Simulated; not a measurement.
# Ta2S4Sn2, PBEsol: a self-consistent calculation at fixed positions

Program: an electronic-structure code (development build), plane waves with its own PAW datasets. The cell matches entry 1524322 of the Crystallography Open Database, at 0.976 times its volume per atom.

## Input

Lengths are in Å, energies in eV and positions fractional. Keys for the starting density, mixing and convergence are left out.

```yaml
crystal:
  lattice:
    - [3.2713385, 0.0, 0.0]
    - [-1.63566925, 2.83306048, 0.0]
    - [0.0, 0.0, 17.25933594]
  atoms:
    - { symbol: Ta, position: [0.3333, 0.6667, 0.25] }
    - { symbol: Ta, position: [0.6666, 0.3333, 0.75] }
    - { symbol: S, position: [0.0, 0.0, 0.16] }
    - { symbol: S, position: [0.0, 0.0, 0.66] }
    - { symbol: S, position: [0.0, 0.0, 0.34] }
    - { symbol: S, position: [0.0, 0.0, 0.84] }
    - { symbol: Sn, position: [0.0, 0.0, 0.0] }
    - { symbol: Sn, position: [0.0, 0.0, 0.5] }
kpoints:
  mp_grid: { grid: [6, 6, 1], shift: [0.0, 0.0, 0.5] }
magnetization:
  spin_polarized: false
scf:
  occupations: { method: fermi_dirac, width: 0.0194 }
  lower_state_search: "off"
hamiltonian:
  pseudopotentials: { kind: paw }
  xc: pbesol
basis:
  ecutwfc: 420
```

## Result

- Free energy: -35059.6780 eV per cell, -4382.4597 eV per atom (its zero depends on the PAW datasets)
- Energy extrapolated to zero smearing: -35059.6737 eV per cell
- Valence electrons: 78
- k-points at the start of the run: 13
- Spin: not polarised

Electrons near each atom are the smooth valence density's integral over a sphere (radii in Å: Ta 1.40, S 1.32, Sn 1.40). The spheres may overlap, only waves up to 11 Å⁻¹ are summed, and the values aren't ionic charges.

| Atom | Electrons |
|---|---|
| Ta 1 | 11.50 |
| Ta 2 | 11.50 |
| S 3 | 5.57 |
| S 4 | 5.57 |
| S 5 | 5.57 |
| S 6 | 5.57 |
| Sn 7 | 12.12 |
| Sn 8 | 12.12 |

Long-wave Fourier components of the smooth valence density, as its integral over the cell times exp(-iG·r), in electrons:

| h k l | d, Å | Re | Im |
|---|---|---|---|
| 0 0 2 | 8.630 | -7.17 | 0.00 |
| 0 0 4 | 4.315 | 28.7 | 0.00 |
| 0 0 6 | 2.877 | 12.8 | 0.00 |
| 1 0 0 | 2.833 | 18.6 | 0.00 |
| 1 -1 0 | 2.833 | 18.6 | 0.00 |
| 0 1 0 | 2.833 | 18.6 | 0.00 |
| 1 0 1 | 2.796 | -10.4 | 0.00 |
| 1 0 -1 | 2.796 | 10.4 | 0.00 |
| 1 -1 1 | 2.796 | 10.4 | 0.00 |
| 1 -1 -1 | 2.796 | -10.4 | 0.00 |
| 0 1 1 | 2.796 | 10.4 | 0.00 |
| 0 1 -1 | 2.796 | -10.4 | 0.00 |
| 1 0 2 | 2.692 | 16.8 | 0.00 |
| 1 0 -2 | 2.692 | 16.8 | 0.00 |

This state isn't known to be the ground state.
